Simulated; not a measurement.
# Mg2H4, r2SCAN: a self-consistent calculation at fixed positions

Program: an electronic-structure code (development build), plane waves with its own PAW datasets. The cell is strained, with displaced atoms. It was generated, and needn't be a real material.

## Input

Lengths are in Å, energies in eV and positions fractional. Keys for the starting density, mixing and convergence are left out.

```yaml
crystal:
  lattice:
    - [4.661001, -0.037923, 0.028787]
    - [-0.037923, 4.634737, 0.014773]
    - [0.019061, 0.009782, 3.078885]
  atoms:
    - { symbol: Mg, position: [0.005144, 0.997472, 0.922] }
    - { symbol: Mg, position: [0.508333, 0.52986, 0.45012] }
    - { symbol: H, position: [0.279997, 0.343432, 0.951107] }
    - { symbol: H, position: [0.195547, 0.837777, 0.456154] }
    - { symbol: H, position: [0.676201, 0.717657, 0.065876] }
    - { symbol: H, position: [0.785504, 0.195704, 0.475319] }
kpoints:
  mp_grid: { grid: [4, 4, 6], shift: [0.0, 0.0, 0.0] }
magnetization:
  spin_polarized: false
scf:
  occupations: { method: cold, width: 0.0609 }
  lower_state_search: "off"
hamiltonian:
  pseudopotentials: { kind: paw }
  xc: r2scan
basis:
  ecutwfc: 500
```

## Result

- Free energy: -3917.6907 eV per cell, -652.9484 eV per atom (its zero depends on the PAW datasets)
- Energy extrapolated to zero smearing: -3917.6907 eV per cell
- Valence electrons: 24
- k-points at the start of the run: 52
- Spin: not polarised

Electrons near each atom are the smooth valence density's integral over a sphere (radii in Å: Mg 1.40, H 0.66). The spheres may overlap, only waves up to 11 Å⁻¹ are summed, and the values aren't ionic charges.

| Atom | Electrons |
|---|---|
| Mg 1 | 8.93 |
| Mg 2 | 9.01 |
| H 3 | 0.68 |
| H 4 | 0.70 |
| H 5 | 0.72 |
| H 6 | 0.68 |

Long-wave Fourier components of the smooth valence density, as its integral over the cell times exp(-iG·r), in electrons:

| h k l | d, Å | Re | Im |
|---|---|---|---|
| 1 0 0 | 4.660 | -0.07 | 0.12 |
| 0 1 0 | 4.634 | 0.24 | 1.69 |
| 1 -1 0 | 3.313 | 15.0 | 0.97 |
| 1 1 0 | 3.260 | 14.8 | -1.87 |
| 0 0 1 | 3.079 | -0.56 | 0.71 |
| 1 0 1 | 2.584 | 11.9 | 4.55 |
| 0 1 1 | 2.572 | 11.7 | 4.01 |
| 0 1 -1 | 2.557 | 9.91 | -5.81 |
| 1 0 -1 | 2.554 | 10.5 | -5.72 |
| 2 0 0 | 2.330 | 10.6 | -1.49 |
| 0 2 0 | 2.317 | 10.6 | -1.63 |
| 1 -1 1 | 2.260 | 1.92 | 0.56 |
| 1 1 1 | 2.253 | -3.06 | 2.31 |
| 1 -1 -1 | 2.251 | 1.30 | -1.66 |

This state isn't known to be the ground state.
